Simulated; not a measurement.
# Fe4B2O8, PBE +U: a self-consistent calculation at fixed positions

Program: an electronic-structure code (development build), plane waves with its own PAW datasets. The cell is a known structure type with other elements put in, at an estimated volume. It was generated, and needn't be a real material.

## Input

Lengths are in Å, energies in eV and positions fractional. Keys for the starting density, mixing and convergence are left out.

```yaml
crystal:
  lattice:
    - [0.0, 3.90583633, 3.90583633]
    - [3.90583633, 0.0, 3.90583633]
    - [3.90583633, 3.90583633, 0.0]
  atoms:
    - { symbol: Fe, position: [0.625, 0.625, 0.625] }
    - { symbol: Fe, position: [0.125, 0.625, 0.625] }
    - { symbol: Fe, position: [0.625, 0.625, 0.125] }
    - { symbol: Fe, position: [0.625, 0.125, 0.625] }
    - { symbol: B, position: [0.0, 0.0, 0.0] }
    - { symbol: B, position: [0.25, 0.25, 0.25] }
    - { symbol: O, position: [0.3686, 0.3686, 0.3686] }
    - { symbol: O, position: [0.3558, 0.8814, 0.8814] }
    - { symbol: O, position: [0.3686, 0.3686, 0.8942] }
    - { symbol: O, position: [0.8814, 0.3558, 0.8814] }
    - { symbol: O, position: [0.8942, 0.3686, 0.3686] }
    - { symbol: O, position: [0.8814, 0.8814, 0.8814] }
    - { symbol: O, position: [0.3686, 0.8942, 0.3686] }
    - { symbol: O, position: [0.8814, 0.8814, 0.3558] }
kpoints:
  mp_grid: { grid: [4, 4, 4], shift: [0.0, 0.0, 0.0] }
magnetization:
  spin_polarized: true
scf:
  occupations: { method: fermi_dirac, width: 0.1009 }
hamiltonian:
  pseudopotentials: { kind: paw }
  xc: pbe
  hubbard:
    projectors: all-electron-ortho-atomic
    sites: [{ species: Fe, l: d, u_eff: 2.92 }]
basis:
  ecutwfc: 420
```

## Result

- Free energy: -22766.8688 eV per cell, -1626.2049 eV per atom (its zero depends on the PAW datasets)
- Energy extrapolated to zero smearing: -22766.8188 eV per cell
- Valence electrons: 118
- k-points at the start of the run: 36 (the crystal's symmetry wasn't imposed)
- Spin: collinear
- Total spin moment of the cell: about -18.0 μB

Electrons near each atom are the smooth valence density's integral over a sphere (radii in Å: Fe 1.40, B 1.15, O 0.95). The spheres may overlap, only waves up to 11 Å⁻¹ are summed, and the values aren't ionic charges. The spin moments are the program's own, from other spheres that don't overlap.

| Atom | Electrons | Spin moment, μB |
|---|---|---|
| Fe 1 | 16.18 | -3.64 |
| Fe 2 | 16.18 | -3.64 |
| Fe 3 | 16.18 | -3.64 |
| Fe 4 | 16.18 | -3.64 |
| B 5 | 3.58 | -0.02 |
| B 6 | 3.58 | -0.02 |
| O 7 | 5.83 | -0.22 |
| O 8 | 5.83 | -0.22 |
| O 9 | 5.83 | -0.22 |
| O 10 | 5.83 | -0.22 |
| O 11 | 5.83 | -0.22 |
| O 12 | 5.83 | -0.22 |
| O 13 | 5.83 | -0.22 |
| O 14 | 5.83 | -0.22 |

Long-wave Fourier components of the smooth valence density, as its integral over the cell times exp(-iG·r), in electrons:

| h k l | d, Å | Re | Im |
|---|---|---|---|
| 0 0 1 | 4.510 | -15.2 | 15.2 |
| 0 1 0 | 4.510 | -15.2 | 15.2 |
| 1 0 0 | 4.510 | -15.2 | 15.2 |
| 1 1 1 | 4.510 | -15.2 | -15.2 |
| 0 1 -1 | 2.762 | 2.11 | 0.00 |
| 1 0 -1 | 2.762 | 2.11 | 0.00 |
| 1 1 2 | 2.762 | 2.11 | 0.00 |
| 1 2 1 | 2.762 | 2.11 | 0.00 |
| 1 -1 0 | 2.762 | 2.11 | 0.00 |
| 2 1 1 | 2.762 | 2.11 | 0.00 |
| 0 1 2 | 2.355 | 14.7 | 14.7 |
| 0 2 1 | 2.355 | 14.7 | 14.7 |
| 1 0 2 | 2.355 | 14.7 | 14.7 |
| 1 1 -1 | 2.355 | 14.7 | -14.7 |

This state isn't known to be the ground state.
